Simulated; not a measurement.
# Ti4Fe4O12, PBE +U: a self-consistent calculation at fixed positions

Program: an electronic-structure code (development build), plane waves with its own PAW datasets. The cell is a known structure type with other elements put in, at an estimated volume. It was generated, and needn't be a real material.

## Input

Lengths are in Å, energies in eV and positions fractional. Keys for the starting density, mixing and convergence are left out.

```yaml
crystal:
  lattice:
    - [0.0, 8.92423694, 0.0]
    - [5.152411, 0.0, 0.0]
    - [-2.5762055, 1.48736983, 4.72315898]
  atoms:
    - { symbol: Ti, position: [0.32294, 0.03118, 0.06236], spin: 1.0 }
    - { symbol: Ti, position: [0.82294, 0.53118, 0.06236], spin: 1.0 }
    - { symbol: Ti, position: [0.17706, 0.46882, 0.93764], spin: 1.0 }
    - { symbol: Ti, position: [0.67706, 0.96882, 0.93764], spin: 1.0 }
    - { symbol: Fe, position: [0.427385, 0.717845, 0.43569], spin: 4.0 }
    - { symbol: Fe, position: [0.927385, 0.217845, 0.43569], spin: 4.0 }
    - { symbol: Fe, position: [0.072615, 0.782155, 0.56431], spin: 4.0 }
    - { symbol: Fe, position: [0.572615, 0.282155, 0.56431], spin: 4.0 }
    - { symbol: O, position: [0.36574, 0.18588, 0.75906] }
    - { symbol: O, position: [0.86574, 0.68588, 0.75906] }
    - { symbol: O, position: [0.03054, 0.23798, 0.75906] }
    - { symbol: O, position: [0.53054, 0.73798, 0.75906] }
    - { symbol: O, position: [0.22419, 0.71473, 0.75906] }
    - { symbol: O, position: [0.72419, 0.21473, 0.75906] }
    - { symbol: O, position: [0.13426, 0.31412, 0.24094] }
    - { symbol: O, position: [0.63426, 0.81412, 0.24094] }
    - { symbol: O, position: [0.46946, 0.26202, 0.24094] }
    - { symbol: O, position: [0.96946, 0.76202, 0.24094] }
    - { symbol: O, position: [0.27581, 0.78527, 0.24094] }
    - { symbol: O, position: [0.77581, 0.28527, 0.24094] }
kpoints:
  mp_grid: { grid: [2, 4, 4], shift: [0.0, 0.0, 0.5] }
magnetization:
  spin_polarized: true
scf:
  occupations: { method: fermi_dirac }
hamiltonian:
  pseudopotentials: { kind: paw }
  xc: pbe
  hubbard:
    projectors: atomic
    sites:
      - { species: Fe, l: d, u_eff: 1.34 }
      - { species: Ti, l: d, u_eff: 3.05 }
basis:
  ecutwfc: 420
```

## Result

- Free energy: -34727.9018 eV per cell, -1736.3951 eV per atom (its zero depends on the PAW datasets)
- Energy extrapolated to zero smearing: -34727.8720 eV per cell
- Valence electrons: 184
- k-points at the start of the run: 16 (the crystal's symmetry wasn't imposed)
- Spin: collinear
- Total spin moment of the cell: about 15.9 μB

Electrons near each atom are the smooth valence density's integral over a sphere (radii in Å: Ti 1.40, Fe 1.40, O 0.95). The spheres may overlap, only waves up to 11 Å⁻¹ are summed, and the values aren't ionic charges. The spin moments are the program's own, from other spheres that don't overlap.

| Atom | Electrons | Spin moment, μB |
|---|---|---|
| Ti 1 | 11.62 | 0.08 |
| Ti 2 | 11.62 | 0.08 |
| Ti 3 | 11.62 | 0.08 |
| Ti 4 | 11.62 | 0.08 |
| Fe 5 | 15.45 | 3.35 |
| Fe 6 | 15.45 | 3.35 |
| Fe 7 | 15.45 | 3.34 |
| Fe 8 | 15.45 | 3.34 |
| O 9 | 5.72 | 0.06 |
| O 10 | 5.72 | 0.06 |
| O 11 | 5.73 | 0.07 |
| O 12 | 5.73 | 0.07 |
| O 13 | 5.72 | 0.06 |
| O 14 | 5.72 | 0.06 |
| O 15 | 5.73 | 0.06 |
| O 16 | 5.73 | 0.06 |
| O 17 | 5.72 | 0.05 |
| O 18 | 5.72 | 0.05 |
| O 19 | 5.73 | 0.07 |
| O 20 | 5.73 | 0.07 |

Long-wave Fourier components of the smooth valence density, as its integral over the cell times exp(-iG·r), in electrons:

| h k l | d, Å | Re | Im |
|---|---|---|---|
| 0 0 1 | 4.723 | -11.8 | 0.00 |
| 2 0 0 | 4.256 | 7.65 | -0.04 |
| 1 1 0 | 4.256 | 7.63 | 0.02 |
| 1 -1 1 | 4.256 | 7.68 | -0.06 |
| 1 1 -1 | 3.776 | -27.5 | 0.05 |
| 1 -1 0 | 3.776 | -27.5 | -0.12 |
| 2 0 1 | 3.776 | -27.4 | -0.06 |
| 2 0 -1 | 2.774 | -56.1 | 0.10 |
| 1 1 1 | 2.774 | -56.0 | -0.06 |
| 1 -1 2 | 2.774 | -56.1 | 0.14 |
| 0 2 -1 | 2.576 | 43.1 | 0.01 |
| 3 1 0 | 2.576 | 42.9 | 0.00 |
| 3 -1 1 | 2.576 | 43.1 | -0.02 |
| 1 1 -2 | 2.392 | -1.26 | -0.10 |

This state isn't known to be the ground state.
